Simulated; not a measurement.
# Zn4Ni3, PBE: a self-consistent calculation at fixed positions

Program: an electronic-structure code (development build), plane waves with its own PAW datasets. The cell is a crystal's, with a point defect. It was generated, and needn't be a real material.

## Input

Lengths are in Å, energies in eV and positions fractional. Keys for the starting density, mixing and convergence are left out.

```yaml
crystal:
  lattice:
    - [3.948523, 0.0133, 0.01235]
    - [0.0133, 3.855721, 0.054219]
    - [0.020382, 0.089479, 6.429576]
  atoms:
    - { symbol: Zn, position: [0.013875, 0.499373, 0.255465] }
    - { symbol: Zn, position: [0.003709, 0.538632, 0.776041] }
    - { symbol: Zn, position: [0.489064, 0.992852, 0.255173] }
    - { symbol: Zn, position: [0.494411, 0.017188, 0.753515] }
    - { symbol: Ni, position: [0.51086, 0.483189, 0.494884], spin: 2, spin_axis: [0.79578, -0.59361, -0.11986] }
    - { symbol: Ni, position: [0.992752, 0.983401, 0.988235], spin: 2, spin_axis: [0.17452, 0.29314, -0.94001] }
    - { symbol: Ni, position: [0.981145, 0.990143, 0.480478], spin: 2, spin_axis: [0.06667, -0.73382, 0.67606] }
kpoints:
  mp_grid: { grid: [5, 5, 3], shift: [0.0, 0.5, 0.0] }
magnetization:
  noncollinear: true
  spin_orbit: false
scf:
  occupations: { method: methfessel_paxton, width: 0.2505 }
hamiltonian:
  pseudopotentials: { kind: paw }
  xc: pbe
basis:
  ecutwfc: 420
```

## Result

- Free energy: -30795.7979 eV per cell, -4399.3997 eV per atom (its zero depends on the PAW datasets)
- Energy extrapolated to zero smearing: -30795.7973 eV per cell
- Valence electrons: 102
- k-points at the start of the run: 75
- Spin: spinor wavefunctions, with every site's spin moment under 0.01 μB

Electrons near each atom are the smooth valence density's integral over a sphere (radii in Å: Zn 1.40, Ni 1.38). The spheres may overlap, only waves up to 11 Å⁻¹ are summed, and the values aren't ionic charges.

| Atom | Electrons |
|---|---|
| Zn 1 | 11.53 |
| Zn 2 | 11.45 |
| Zn 3 | 11.48 |
| Zn 4 | 11.42 |
| Ni 5 | 17.73 |
| Ni 6 | 17.73 |
| Ni 7 | 17.71 |

Long-wave Fourier components of the smooth valence density, as its integral over the cell times exp(-iG·r), in electrons:

| h k l | d, Å | Re | Im |
|---|---|---|---|
| 0 0 1 | 6.428 | -15.4 | -1.49 |
| 1 0 0 | 3.948 | 15.1 | 1.47 |
| 0 1 0 | 3.854 | 15.2 | 2.58 |
| 1 0 1 | 3.374 | 15.0 | -2.34 |
| 1 0 -1 | 3.355 | 16.3 | -1.69 |
| 0 1 1 | 3.347 | 12.2 | 2.57 |
| 0 1 -1 | 3.266 | 13.7 | 2.33 |
| 0 0 2 | 3.214 | 7.22 | 10.8 |
| 1 1 0 | 2.767 | 7.09 | 7.28 |
| 1 -1 0 | 2.749 | 7.13 | -4.67 |
| 1 1 1 | 2.565 | -15.8 | -1.18 |
| 1 -1 -1 | 2.542 | -16.3 | 1.07 |
| 1 1 -1 | 2.520 | -10.4 | 0.20 |
| 1 -1 1 | 2.513 | -9.62 | -0.29 |

This state isn't known to be the ground state.
